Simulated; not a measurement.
# GeCsI3, a composed functional: a self-consistent calculation at fixed positions

Program: an electronic-structure code (development build), plane waves with its own PAW datasets. The cell is a known structure type with other elements put in, at an estimated volume, with no exact symmetry. It was generated, and needn't be a real material.

## Input

Lengths are in Å, energies in eV and positions fractional. Keys for the starting density, mixing and convergence are left out.

```yaml
crystal:
  lattice:
    - [6.07530254, 0.11519036, 0.04427016]
    - [0.11519036, 6.24618621, -0.04987652]
    - [0.04427016, -0.04987652, 6.10896351]
  atoms:
    - { symbol: Ge, position: [0.057154, 0.979082, 0.012289] }
    - { symbol: Cs, position: [0.496334, 0.529847, 0.482506] }
    - { symbol: I, position: [0.505372, 0.017372, 0.003245] }
    - { symbol: I, position: [0.000689, 0.587798, 0.025996] }
    - { symbol: I, position: [0.100503, 0.977964, 0.482945] }
kpoints:
  mp_grid: { grid: [3, 3, 3], shift: [0.5, 0.5, 0.5] }
magnetization:
  spin_polarized: false
scf:
  occupations: { method: fermi_dirac }
  lower_state_search: "off"
hamiltonian:
  pseudopotentials: { kind: paw }
  xc:
    exchange: { pbe: { weight: 1.0, kappa: 1.125, mu: 0.1401 } }
    correlation: { pbe: { weight: 1.0, beta: 0.0684 } }
basis:
  ecutwfc: 420
```

## Result

- Free energy: -32174.1419 eV per cell, -6434.8284 eV per atom (its zero depends on the PAW datasets)
- Energy extrapolated to zero smearing: -32174.1418 eV per cell
- Valence electrons: 74
- k-points at the start of the run: 14
- Spin: not polarised

Electrons near each atom are the smooth valence density's integral over a sphere (radii in Å: Ge 1.40, Cs 1.40, I 1.40). The spheres may overlap, only waves up to 11 Å⁻¹ are summed, and the values aren't ionic charges.

| Atom | Electrons |
|---|---|
| Ge 1 | 12.66 |
| Cs 2 | 6.69 |
| I 3 | 15.10 |
| I 4 | 15.18 |
| I 5 | 15.10 |

Long-wave Fourier components of the smooth valence density, as its integral over the cell times exp(-iG·r), in electrons:

| h k l | d, Å | Re | Im |
|---|---|---|---|
| 0 1 0 | 6.242 | 22.8 | 11.1 |
| 0 0 1 | 6.108 | 20.5 | -5.96 |
| 1 0 0 | 6.072 | 17.0 | -12.8 |
| 1 1 0 | 4.436 | 3.56 | -0.82 |
| 0 1 -1 | 4.402 | 3.79 | 4.19 |
| 1 0 1 | 4.339 | 3.77 | 0.99 |
| 0 1 1 | 4.330 | 6.77 | 3.86 |
| 1 0 -1 | 4.274 | 6.03 | 7.35 |
| 1 -1 0 | 4.273 | 0.19 | -20.9 |
| 1 1 -1 | 3.591 | -25.5 | 12.0 |
| 1 1 1 | 3.588 | -25.1 | 11.0 |
| 1 -1 1 | 3.538 | -26.2 | -4.67 |
| 1 -1 -1 | 3.466 | -21.5 | -4.25 |
| 0 2 0 | 3.121 | 37.3 | -7.53 |

This state isn't known to be the ground state.
